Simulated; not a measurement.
# Ge4Pt4Se4, PBE: a self-consistent calculation at fixed positions

Program: an electronic-structure code (development build), plane waves with its own PAW datasets. The cell is strained, with displaced atoms. It was generated, and needn't be a real material.

## Input

Lengths are in Å, energies in eV and positions fractional. Keys for the starting density, mixing and convergence are left out.

```yaml
crystal:
  lattice:
    - [5.970929, 0.014673, -0.009844]
    - [0.014812, 5.987141, 0.008585]
    - [-0.009806, 0.008472, 5.87176]
  atoms:
    - { symbol: Ge, position: [0.388911, 0.143051, 0.623925] }
    - { symbol: Ge, position: [0.598222, 0.857872, 0.117946] }
    - { symbol: Ge, position: [0.15299, 0.104015, 0.116828] }
    - { symbol: Ge, position: [0.880215, 0.874432, 0.622343] }
    - { symbol: Pt, position: [0.990893, 0.720559, 0.957603] }
    - { symbol: Pt, position: [0.973912, 0.252168, 0.490817] }
    - { symbol: Pt, position: [0.50325, 0.741578, 0.524073] }
    - { symbol: Pt, position: [0.495524, 0.24775, 0.987114] }
    - { symbol: Se, position: [0.609643, 0.350928, 0.447419] }
    - { symbol: Se, position: [0.383838, 0.646395, 0.897522] }
    - { symbol: Se, position: [0.861618, 0.349482, 0.920869] }
    - { symbol: Se, position: [0.099316, 0.616598, 0.348404] }
kpoints:
  mp_grid: { grid: [3, 3, 3], shift: [0.0, 0.5, 0.0] }
magnetization:
  spin_polarized: false
scf:
  occupations: { method: fermi_dirac }
  lower_state_search: "off"
hamiltonian:
  pseudopotentials: { kind: paw }
  xc: pbe
basis:
  ecutwfc: 420
```

## Result

- Free energy: -89150.1944 eV per cell, -7429.1829 eV per atom (its zero depends on the PAW datasets)
- Energy extrapolated to zero smearing: -89150.1753 eV per cell
- Valence electrons: 192
- k-points at the start of the run: 14
- Spin: not polarised

Electrons near each atom are the smooth valence density's integral over a sphere (radii in Å: Ge 1.40, Pt 1.40, Se 1.40). The spheres may overlap, only waves up to 11 Å⁻¹ are summed, and the values aren't ionic charges.

| Atom | Electrons |
|---|---|
| Ge 1 | 13.54 |
| Ge 2 | 13.20 |
| Ge 3 | 13.10 |
| Ge 4 | 13.32 |
| Pt 5 | 17.41 |
| Pt 6 | 17.31 |
| Pt 7 | 17.27 |
| Pt 8 | 17.43 |
| Se 9 | 15.69 |
| Se 10 | 15.53 |
| Se 11 | 15.43 |
| Se 12 | 15.27 |

Long-wave Fourier components of the smooth valence density, as the integral over the cell of the density times exp(-iG·r), in electrons:

| h k l | d, Å | Re | Im |
|---|---|---|---|
| 0 1 0 | 5.987 | -5.42 | -1.22 |
| 1 0 0 | 5.971 | -4.52 | 2.98 |
| 0 0 1 | 5.872 | 2.31 | 6.60 |
| 1 1 0 | 4.238 | 1.93 | -0.21 |
| 1 -1 0 | 4.217 | -8.62 | -4.40 |
| 0 1 1 | 4.198 | -1.12 | 6.17 |
| 1 0 -1 | 4.194 | 5.95 | -0.26 |
| 0 1 -1 | 4.186 | 0.57 | 4.23 |
| 1 0 1 | 4.180 | -4.34 | -12.0 |
| 1 1 -1 | 3.437 | -0.46 | 1.78 |
| 1 1 1 | 3.436 | -7.17 | 13.4 |
| 1 -1 -1 | 3.433 | -7.67 | -17.3 |
| 1 -1 1 | 3.418 | -1.22 | -7.93 |
| 0 2 0 | 2.994 | -52.8 | -5.36 |

This state isn't known to be the ground state.
